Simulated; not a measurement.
# NaF6P, a composed functional: a self-consistent calculation at fixed positions

Program: an electronic-structure code (development build), plane waves with its own PAW datasets. The cell is strained, with displaced atoms. It was generated, and needn't be a real material.

## Input

Lengths are in Å, energies in eV and positions fractional. Keys for the starting density, mixing and convergence are left out.

```yaml
crystal:
  lattice:
    - [-0.058533, 3.83795, 3.739156]
    - [3.875824, -0.053557, 3.73418]
    - [4.011332, 3.968482, -0.189065]
  atoms:
    - { symbol: Na, position: [0.504507, 0.502637, 0.479059] }
    - { symbol: F, position: [0.79531, 0.206914, 0.205806] }
    - { symbol: F, position: [0.212732, 0.787099, 0.196979] }
    - { symbol: F, position: [0.220864, 0.782778, 0.801984] }
    - { symbol: F, position: [0.804229, 0.208426, 0.797926] }
    - { symbol: F, position: [0.208311, 0.209579, 0.797577] }
    - { symbol: F, position: [0.79382, 0.804669, 0.197191] }
    - { symbol: P, position: [0.992223, 0.99207, 0.017955] }
kpoints:
  mp_grid: { grid: [4, 4, 4], shift: [0.5, 0.5, 0.5] }
magnetization:
  spin_polarized: false
scf:
  occupations: { method: fermi_dirac }
  lower_state_search: "off"
hamiltonian:
  pseudopotentials: { kind: paw }
  xc: { exchange: r2scan, correlation: pbesol }
basis:
  ecutwfc: 500
```

## Result

- Free energy: -7125.5234 eV per cell, -890.6904 eV per atom (its zero depends on the PAW datasets)
- Energy extrapolated to zero smearing: -7125.5234 eV per cell
- Valence electrons: 56
- k-points at the start of the run: 32
- Spin: not polarised

Electrons near each atom are the smooth valence density's integral over a sphere (radii in Å: Na 1.40, F 0.96, P 1.39). The spheres may overlap, only waves up to 11 Å⁻¹ are summed, and the values aren't ionic charges.

| Atom | Electrons |
|---|---|
| Na 1 | 8.29 |
| F 2 | 6.90 |
| F 3 | 6.92 |
| F 4 | 6.84 |
| F 5 | 6.89 |
| F 6 | 6.87 |
| F 7 | 7.00 |
| P 8 | 11.51 |

Long-wave Fourier components of the smooth valence density, as its integral over the cell times exp(-iG·r), in electrons:

| h k l | d, Å | Re | Im |
|---|---|---|---|
| 0 0 1 | 4.691 | 6.97 | -1.11 |
| 1 0 0 | 4.486 | 4.97 | -0.12 |
| 0 1 0 | 4.481 | 4.90 | 0.17 |
| 1 1 1 | 4.394 | 6.44 | -1.07 |
| 0 1 1 | 3.969 | 23.4 | 0.64 |
| 1 0 1 | 3.926 | 23.7 | 0.19 |
| 1 1 0 | 3.825 | 23.3 | -0.29 |
| 1 0 -1 | 2.824 | 0.13 | -1.12 |
| 1 1 2 | 2.816 | 1.09 | 1.72 |
| 0 1 -1 | 2.806 | 0.49 | 0.37 |
| 1 -1 0 | 2.767 | -0.32 | 1.71 |
| 1 2 1 | 2.689 | 0.04 | 1.20 |
| 2 1 1 | 2.678 | 0.46 | 0.47 |
| 0 1 2 | 2.439 | -5.55 | -1.41 |

This state isn't known to be the ground state.
